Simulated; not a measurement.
# CdO6N3Sb, r2SCAN +U: a self-consistent calculation at fixed positions

Program: an electronic-structure code (development build), plane waves with its own PAW datasets. The cell is a known structure type with other elements put in, at an estimated volume. It was generated, and needn't be a real material.

## Input

Lengths are in Å, energies in eV and positions fractional. Keys for the starting density, mixing and convergence are left out.

```yaml
crystal:
  lattice:
    - [3.750614, 2.165415, 3.027959]
    - [-3.750614, 2.165415, 3.027959]
    - [0.0, -4.33084, 3.027959]
  atoms:
    - { symbol: Cd, position: [0.0913, 0.0912, 0.0913] }
    - { symbol: O, position: [0.2946, 0.1792, 0.6661] }
    - { symbol: O, position: [0.6661, 0.2946, 0.1792] }
    - { symbol: O, position: [0.1792, 0.6661, 0.2946] }
    - { symbol: O, position: [0.9009, 0.2041, 0.7016] }
    - { symbol: O, position: [0.7016, 0.9009, 0.2041] }
    - { symbol: O, position: [0.2041, 0.7016, 0.9009] }
    - { symbol: "N", position: [0.0827, 0.1282, 0.5816] }
    - { symbol: "N", position: [0.5816, 0.0827, 0.1282] }
    - { symbol: "N", position: [0.1282, 0.5816, 0.0827] }
    - { symbol: Sb, position: [0.6251, 0.625, 0.6251] }
kpoints:
  mp_grid: { grid: [4, 4, 4], shift: [0.5, 0.5, 0.5] }
magnetization:
  spin_polarized: false
scf:
  occupations: { method: gaussian, width: 0.0729 }
  lower_state_search: "off"
hamiltonian:
  pseudopotentials: { kind: paw }
  xc: r2scan
  hubbard:
    projectors: all-electron-ortho-atomic
    sites: [{ species: Cd, l: d, u_eff: 5.61 }]
basis:
  ecutwfc: 500
```

## Result

- Free energy: -19317.3808 eV per cell, -1756.1255 eV per atom (its zero depends on the PAW datasets)
- Energy extrapolated to zero smearing: -19317.3767 eV per cell
- Valence electrons: 86
- k-points at the start of the run: 32
- Spin: not polarised

Electrons near each atom are the smooth valence density's integral over a sphere (radii in Å: Cd 1.40, O 0.95, N 1.02, Sb 1.40). The spheres may overlap, only waves up to 11 Å⁻¹ are summed, and the values aren't ionic charges.

| Atom | Electrons |
|---|---|
| Cd 1 | 18.54 |
| O 2 | 6.00 |
| O 3 | 6.00 |
| O 4 | 6.00 |
| O 5 | 6.05 |
| O 6 | 6.05 |
| O 7 | 6.05 |
| N 8 | 6.24 |
| N 9 | 6.24 |
| N 10 | 6.24 |
| Sb 11 | 12.59 |

Eigenvalues of the Hubbard occupation matrices (for one spin):

- Cd 1 4d: 1.00 1.00 1.00 1.00 1.00

Long-wave Fourier components of the smooth valence density, as its integral over the cell times exp(-iG·r), in electrons:

| h k l | d, Å | Re | Im |
|---|---|---|---|
| 0 0 1 | 5.284 | 11.2 | -6.20 |
| 0 1 0 | 5.284 | 11.2 | -6.19 |
| 1 0 0 | 5.284 | 11.2 | -6.20 |
| 0 1 -1 | 3.751 | 12.1 | 4.96 |
| 1 0 -1 | 3.751 | 12.1 | -4.94 |
| 1 -1 0 | 3.751 | 12.1 | 4.93 |
| 0 1 1 | 3.722 | 10.9 | -13.8 |
| 1 0 1 | 3.722 | 10.9 | -13.8 |
| 1 1 0 | 3.722 | 10.9 | -13.8 |
| 1 -1 1 | 3.058 | -6.95 | 8.53 |
| 1 -1 -1 | 3.058 | -6.95 | -8.54 |
| 1 1 -1 | 3.058 | -6.95 | 8.54 |
| 1 1 1 | 3.028 | 18.9 | 3.70 |
| 0 0 2 | 2.642 | -5.24 | -31.5 |

This state isn't known to be the ground state.
